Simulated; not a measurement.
# Pd4Se8Sr4, a composed functional: a self-consistent calculation at fixed positions

Program: an electronic-structure code (development build), plane waves with its own PAW datasets. The cell is a known structure type with other elements put in, at an estimated volume. It was generated, and needn't be a real material.

## Input

Lengths are in Å, energies in eV and positions fractional. Keys for the starting density, mixing and convergence are left out.

```yaml
crystal:
  lattice:
    - [7.143921, 0.0, 0.0]
    - [0.0, 8.557173, 0.0]
    - [-1.804997, 0.0, 6.629766]
  atoms:
    - { symbol: Pd, position: [0.2176, 0.6311, 0.0087] }
    - { symbol: Pd, position: [0.7824, 0.1311, 0.4913] }
    - { symbol: Pd, position: [0.7824, 0.3689, 0.9913] }
    - { symbol: Pd, position: [0.2176, 0.8689, 0.5087] }
    - { symbol: Se, position: [0.4157, 0.8314, 0.2506] }
    - { symbol: Se, position: [0.5843, 0.3314, 0.2494] }
    - { symbol: Se, position: [0.5843, 0.1686, 0.7494] }
    - { symbol: Se, position: [0.4157, 0.6686, 0.7506] }
    - { symbol: Sr, position: [0.275, 0.366, 0.488] }
    - { symbol: Sr, position: [0.725, 0.866, 0.012] }
    - { symbol: Sr, position: [0.725, 0.634, 0.512] }
    - { symbol: Sr, position: [0.275, 0.134, 0.988] }
    - { symbol: Se, position: [0.9795, 0.5764, 0.2122] }
    - { symbol: Se, position: [0.0205, 0.0764, 0.2878] }
    - { symbol: Se, position: [0.0205, 0.4236, 0.7878] }
    - { symbol: Se, position: [0.9795, 0.9236, 0.7122] }
kpoints:
  mp_grid: { grid: [3, 2, 3], shift: [0.5, 0.5, 0.5] }
magnetization:
  spin_polarized: false
scf:
  occupations: { method: fermi_dirac }
  lower_state_search: "off"
hamiltonian:
  pseudopotentials: { kind: paw }
  xc: { exchange: { rpbe: 0.16, b88: 0.84 }, correlation: vwn5 }
basis:
  ecutwfc: 420
```

## Result

- Free energy: -86727.5974 eV per cell, -5420.4748 eV per atom (its zero depends on the PAW datasets)
- Energy extrapolated to zero smearing: -86727.5930 eV per cell
- Valence electrons: 240
- k-points at the start of the run: 5
- Spin: not polarised

Electrons near each atom are the smooth valence density's integral over a sphere (radii in Å: Pd 1.40, Se 1.40, Sr 1.40). The spheres may overlap, only waves up to 11 Å⁻¹ are summed, and the values aren't ionic charges.

| Atom | Electrons |
|---|---|
| Pd 1 | 17.30 |
| Pd 2 | 17.30 |
| Pd 3 | 17.30 |
| Pd 4 | 17.30 |
| Se 5 | 15.15 |
| Se 6 | 15.15 |
| Se 7 | 15.15 |
| Se 8 | 15.15 |
| Sr 9 | 8.06 |
| Sr 10 | 8.06 |
| Sr 11 | 8.06 |
| Sr 12 | 8.06 |
| Se 13 | 15.15 |
| Se 14 | 15.15 |
| Se 15 | 15.15 |
| Se 16 | 15.15 |

Long-wave Fourier components of the smooth valence density, as its integral over the cell times exp(-iG·r), in electrons:

| h k l | d, Å | Re | Im |
|---|---|---|---|
| 1 0 0 | 6.893 | 15.7 | 0.00 |
| 1 1 0 | 5.368 | 44.4 | 0.00 |
| 1 -1 0 | 5.368 | -44.4 | 0.00 |
| 0 1 1 | 5.241 | -34.3 | 0.00 |
| 0 1 -1 | 5.241 | -34.3 | 0.00 |
| 1 1 -1 | 4.665 | -6.13 | 0.00 |
| 1 -1 -1 | 4.665 | -6.13 | 0.00 |
| 0 2 0 | 4.279 | -4.53 | 0.00 |
| 1 1 1 | 3.808 | -34.7 | 0.00 |
| 1 -1 1 | 3.808 | -34.7 | 0.00 |
| 1 2 0 | 3.635 | 49.3 | 0.00 |
| 1 -2 0 | 3.635 | 49.3 | 0.00 |
| 0 2 1 | 3.595 | 1.61 | 0.00 |
| 0 2 -1 | 3.595 | -1.61 | 0.00 |

This state isn't known to be the ground state.
